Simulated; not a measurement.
# F3HgCr, a composed functional: a self-consistent calculation at fixed positions

Program: an electronic-structure code (development build), plane waves with its own PAW datasets. The cell is a known structure type with other elements put in, then strained and with its atoms displaced. It was generated, and needn't be a real material.

## Input

Lengths are in Å, energies in eV and positions fractional. Keys for the starting density, mixing and convergence are left out.

```yaml
crystal:
  lattice:
    - [3.948301, -0.064014, -0.013204]
    - [-0.064014, 3.936928, -0.002775]
    - [-0.013204, -0.002775, 4.027171]
  atoms:
    - { symbol: F, position: [0.478238, 0.491854, 0.021242] }
    - { symbol: F, position: [0.947906, 0.561219, 0.45854] }
    - { symbol: F, position: [0.504431, 0.992271, 0.553584] }
    - { symbol: Hg, position: [0.044008, 0.053169, 0.990855] }
    - { symbol: Cr, position: [0.513291, 0.542345, 0.53253] }
kpoints:
  mp_grid: { grid: [5, 5, 5], shift: [0.5, 0.0, 0.5] }
magnetization:
  spin_polarized: false
scf:
  occupations: { method: fermi_dirac }
  lower_state_search: "off"
hamiltonian:
  pseudopotentials: { kind: paw }
  xc: { exchange: r2scan, correlation: pbe }
basis:
  ecutwfc: 500
```

## Result

- Free energy: -19635.8309 eV per cell, -3927.1662 eV per atom (its zero depends on the PAW datasets)
- Energy extrapolated to zero smearing: -19635.6983 eV per cell
- Valence electrons: 55
- k-points at the start of the run: 63
- Spin: not polarised

Electrons near each atom are the smooth valence density's integral over a sphere (radii in Å: F 0.96, Hg 1.40, Cr 1.40). The spheres may overlap, only waves up to 11 Å⁻¹ are summed, and the values aren't ionic charges.

| Atom | Electrons |
|---|---|
| F 1 | 6.77 |
| F 2 | 6.81 |
| F 3 | 6.81 |
| Hg 4 | 18.56 |
| Cr 5 | 14.27 |

Long-wave Fourier components of the smooth valence density, as its integral over the cell times exp(-iG·r), in electrons:

| h k l | d, Å | Re | Im |
|---|---|---|---|
| 0 0 1 | 4.027 | -0.90 | 2.68 |
| 1 0 0 | 3.947 | -2.46 | -1.85 |
| 0 1 0 | 3.935 | -1.67 | 0.17 |
| 1 -1 0 | 2.833 | 16.7 | -0.29 |
| 1 0 -1 | 2.828 | 14.8 | -3.02 |
| 0 1 -1 | 2.817 | 14.0 | -11.2 |
| 0 1 1 | 2.812 | 14.3 | -6.01 |
| 1 0 1 | 2.809 | 15.4 | -9.92 |
| 1 1 0 | 2.743 | 12.5 | -8.56 |
| 1 -1 -1 | 2.321 | 15.6 | 1.28 |
| 1 -1 1 | 2.313 | 13.3 | 3.03 |
| 1 1 -1 | 2.273 | 12.8 | -3.07 |
| 1 1 1 | 2.261 | 14.8 | -1.13 |
| 0 0 2 | 2.014 | 24.6 | -3.31 |

This state isn't known to be the ground state.
